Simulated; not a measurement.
# CdSnB2O6, PBE: a self-consistent calculation at fixed positions

Program: an electronic-structure code (development build), plane waves with its own PAW datasets. The cell is a known structure type with other elements put in, at an estimated volume. It was generated, and needn't be a real material.

## Input

Lengths are in Å, energies in eV and positions fractional. Keys for the starting density, mixing and convergence are left out.

```yaml
crystal:
  lattice:
    - [4.944969, 0.0, 0.0]
    - [-2.472484, 4.282471, 0.0]
    - [0.0, -2.854977, 5.302835]
  atoms:
    - { symbol: Cd, position: [0.0, 0.0, 0.0] }
    - { symbol: Sn, position: [0.5, 0.0, 0.5] }
    - { symbol: B, position: [0.2444, 0.4888, 0.7332] }
    - { symbol: B, position: [0.7556, 0.5112, 0.2668] }
    - { symbol: O, position: [0.5253, 0.4751, 0.7359] }
    - { symbol: O, position: [0.2608, 0.7861, 0.7359] }
    - { symbol: O, position: [0.9498, 0.2106, 0.7359] }
    - { symbol: O, position: [0.4747, 0.5249, 0.2641] }
    - { symbol: O, position: [0.7392, 0.2139, 0.2641] }
    - { symbol: O, position: [0.0502, 0.7894, 0.2641] }
kpoints:
  mp_grid: { grid: [4, 5, 4], shift: [0.0, 0.5, 0.5] }
magnetization:
  spin_polarized: false
scf:
  occupations: { method: fermi_dirac, width: 0.058 }
  lower_state_search: "off"
hamiltonian:
  pseudopotentials: { kind: paw }
  xc: pbe
basis:
  ecutwfc: 420
```

## Result

- Free energy: -17999.4612 eV per cell, -1799.9461 eV per atom (its zero depends on the PAW datasets)
- Energy extrapolated to zero smearing: -17999.4612 eV per cell
- Valence electrons: 76
- k-points at the start of the run: 40
- Spin: not polarised

Electrons near each atom are the smooth valence density's integral over a sphere (radii in Å: Cd 1.40, Sn 1.40, B 1.15, O 0.95). The spheres may overlap, only waves up to 11 Å⁻¹ are summed, and the values aren't ionic charges.

| Atom | Electrons |
|---|---|
| Cd 1 | 18.65 |
| Sn 2 | 12.37 |
| B 3 | 4.72 |
| B 4 | 4.72 |
| O 5 | 5.82 |
| O 6 | 5.82 |
| O 7 | 5.82 |
| O 8 | 5.82 |
| O 9 | 5.82 |
| O 10 | 5.82 |

Long-wave Fourier components of the smooth valence density, as its integral over the cell times exp(-iG·r), in electrons:

| h k l | d, Å | Re | Im |
|---|---|---|---|
| 0 0 1 | 5.303 | 2.66 | 0.00 |
| 1 0 0 | 4.135 | 4.97 | 0.00 |
| 1 -1 0 | 4.135 | 4.97 | 0.00 |
| 0 1 -1 | 4.135 | 4.97 | 0.00 |
| 1 0 -1 | 3.771 | 16.3 | 0.00 |
| 0 1 0 | 3.771 | 16.3 | 0.00 |
| 1 -1 1 | 3.771 | 16.3 | 0.00 |
| 1 0 1 | 2.914 | 27.9 | 0.00 |
| 0 1 -2 | 2.914 | 27.9 | 0.00 |
| 1 -1 -1 | 2.914 | 27.9 | 0.00 |
| 0 0 2 | 2.651 | -6.66 | 0.00 |
| 1 0 -2 | 2.554 | 6.89 | 0.00 |
| 1 -1 2 | 2.554 | 6.89 | 0.00 |
| 0 1 1 | 2.554 | 6.89 | 0.00 |

This state isn't known to be the ground state.
